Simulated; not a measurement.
# Zn4O4H4Ag4, PBEsol: a self-consistent calculation at fixed positions

Program: an electronic-structure code (development build), plane waves with its own PAW datasets. The cell is a known structure type with other elements put in, at an estimated volume. It was generated, and needn't be a real material.

## Input

Lengths are in Å, energies in eV and positions fractional. Keys for the starting density, mixing and convergence are left out.

```yaml
crystal:
  lattice:
    - [10.915854, 0.0, 0.0]
    - [0.0, 3.321822, 0.0]
    - [0.0, 0.0, 5.033694]
  atoms:
    - { symbol: Zn, position: [0.13816, 0.75, 0.5313] }
    - { symbol: Zn, position: [0.36184, 0.25, 0.0313] }
    - { symbol: Zn, position: [0.63816, 0.75, 0.9687] }
    - { symbol: Zn, position: [0.86184, 0.25, 0.4687] }
    - { symbol: O, position: [0.449, 0.75, 0.787] }
    - { symbol: O, position: [0.051, 0.25, 0.287] }
    - { symbol: O, position: [0.949, 0.75, 0.713] }
    - { symbol: O, position: [0.551, 0.25, 0.213] }
    - { symbol: H, position: [0.9394, 0.75, 0.9029] }
    - { symbol: H, position: [0.5606, 0.25, 0.4029] }
    - { symbol: H, position: [0.4394, 0.75, 0.5971] }
    - { symbol: H, position: [0.0606, 0.25, 0.0971] }
    - { symbol: Ag, position: [0.204, 0.25, 0.774] }
    - { symbol: Ag, position: [0.296, 0.75, 0.274] }
    - { symbol: Ag, position: [0.704, 0.25, 0.726] }
    - { symbol: Ag, position: [0.796, 0.75, 0.226] }
kpoints:
  mp_grid: { grid: [2, 5, 4], shift: [0.5, 0.0, 0.5] }
magnetization:
  spin_polarized: false
scf:
  occupations: { method: cold, width: 0.0601 }
  lower_state_search: "off"
hamiltonian:
  pseudopotentials: { kind: paw }
  xc: pbesol
basis:
  ecutwfc: 420
```

## Result

- Free energy: -45507.2480 eV per cell, -2844.2030 eV per atom (its zero depends on the PAW datasets)
- Energy extrapolated to zero smearing: -45507.2485 eV per cell
- Valence electrons: 152
- k-points at the start of the run: 6
- Spin: not polarised

Electrons near each atom are the smooth valence density's integral over a sphere (radii in Å: Zn 1.40, O 0.95, H 0.66, Ag 1.40). The spheres may overlap, only waves up to 11 Å⁻¹ are summed, and the values aren't ionic charges.

| Atom | Electrons |
|---|---|
| Zn 1 | 12.13 |
| Zn 2 | 12.13 |
| Zn 3 | 12.13 |
| Zn 4 | 12.13 |
| O 5 | 5.76 |
| O 6 | 5.76 |
| O 7 | 5.76 |
| O 8 | 5.76 |
| H 9 | 1.07 |
| H 10 | 1.07 |
| H 11 | 1.07 |
| H 12 | 1.07 |
| Ag 13 | 18.54 |
| Ag 14 | 18.54 |
| Ag 15 | 18.54 |
| Ag 16 | 18.54 |

Long-wave Fourier components of the smooth valence density, as its integral over the cell times exp(-iG·r), in electrons:

| h k l | d, Å | Re | Im |
|---|---|---|---|
| 2 0 0 | 5.458 | -42.7 | 0.00 |
| 1 0 1 | 4.571 | -25.2 | 0.00 |
| 1 0 -1 | 4.571 | -25.2 | 0.00 |
| 2 0 1 | 3.700 | 25.6 | 0.00 |
| 2 0 -1 | 3.700 | -25.6 | 0.00 |
| 3 0 1 | 2.949 | 20.9 | 0.00 |
| 3 0 -1 | 2.949 | 20.9 | 0.00 |
| 2 1 0 | 2.838 | -5.80 | 0.00 |
| 2 -1 0 | 2.838 | 5.80 | 0.00 |
| 0 1 1 | 2.772 | 22.7 | 0.00 |
| 0 1 -1 | 2.772 | -22.7 | 0.00 |
| 4 0 0 | 2.729 | -6.11 | 0.00 |
| 1 1 1 | 2.687 | -29.6 | 0.00 |
| 1 1 -1 | 2.687 | -29.6 | 0.00 |

This state isn't known to be the ground state.
